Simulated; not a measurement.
# H2Y, PBE: a self-consistent calculation at fixed positions

Program: an electronic-structure code (development build), plane waves with its own PAW datasets. The cell is strained, with displaced atoms. It was generated, and needn't be a real material.

## Input

Lengths are in Å, energies in eV and positions fractional. Keys for the starting density, mixing and convergence are left out.

```yaml
crystal:
  lattice:
    - [-0.041185, 2.647024, 2.574462]
    - [2.504449, -0.018237, 2.551514]
    - [2.50588, 2.625507, -0.019668]
  atoms:
    - { symbol: H, position: [0.222267, 0.273314, 0.277951] }
    - { symbol: H, position: [0.73143, 0.800273, 0.685408] }
    - { symbol: "Y", position: [0.987162, 0.965914, 0.032323] }
kpoints:
  mp_grid: { grid: [6, 6, 6], shift: [0.0, 0.0, 0.0] }
magnetization:
  spin_polarized: false
scf:
  occupations: { method: tetrahedron }
  lower_state_search: "off"
hamiltonian:
  pseudopotentials: { kind: paw }
  xc: pbe
basis:
  ecutwfc: 420
```

## Result

- Free energy: -3882.2296 eV per cell, -1294.0765 eV per atom (its zero depends on the PAW datasets)
- Valence electrons: 13
- k-points at the start of the run: 112
- Spin: not polarised

Electrons near each atom are the smooth valence density's integral over a sphere (radii in Å: H 0.66, Y 1.40). The spheres may overlap, only waves up to 11 Å⁻¹ are summed, and the values aren't ionic charges.

| Atom | Electrons |
|---|---|
| H 1 | 0.70 |
| H 2 | 0.71 |
| Y 3 | 8.97 |

Long-wave Fourier components of the smooth valence density, as the integral over the cell of the density times exp(-iG·r), in electrons:

| h k l | d, Å | Re | Im |
|---|---|---|---|
| 1 0 0 | 3.012 | 5.28 | 0.43 |
| 0 0 1 | 2.979 | 4.62 | -1.08 |
| 0 1 0 | 2.976 | 5.18 | 1.07 |
| 1 1 1 | 2.948 | 5.36 | 0.47 |
| 1 0 1 | 2.645 | 3.22 | -0.91 |
| 1 1 0 | 2.572 | 2.86 | 1.40 |
| 0 1 1 | 2.525 | 2.98 | 0.20 |
| 2 1 1 | 1.845 | 3.23 | 0.57 |
| 0 1 -1 | 1.843 | 2.95 | 0.67 |
| 1 -1 0 | 1.841 | 3.18 | 0.00 |
| 1 0 -1 | 1.817 | 3.02 | 0.66 |
| 1 1 2 | 1.813 | 3.03 | -0.13 |
| 1 2 1 | 1.787 | 2.92 | 0.51 |
| 2 0 1 | 1.594 | 1.70 | -0.01 |

This state isn't known to be the ground state.
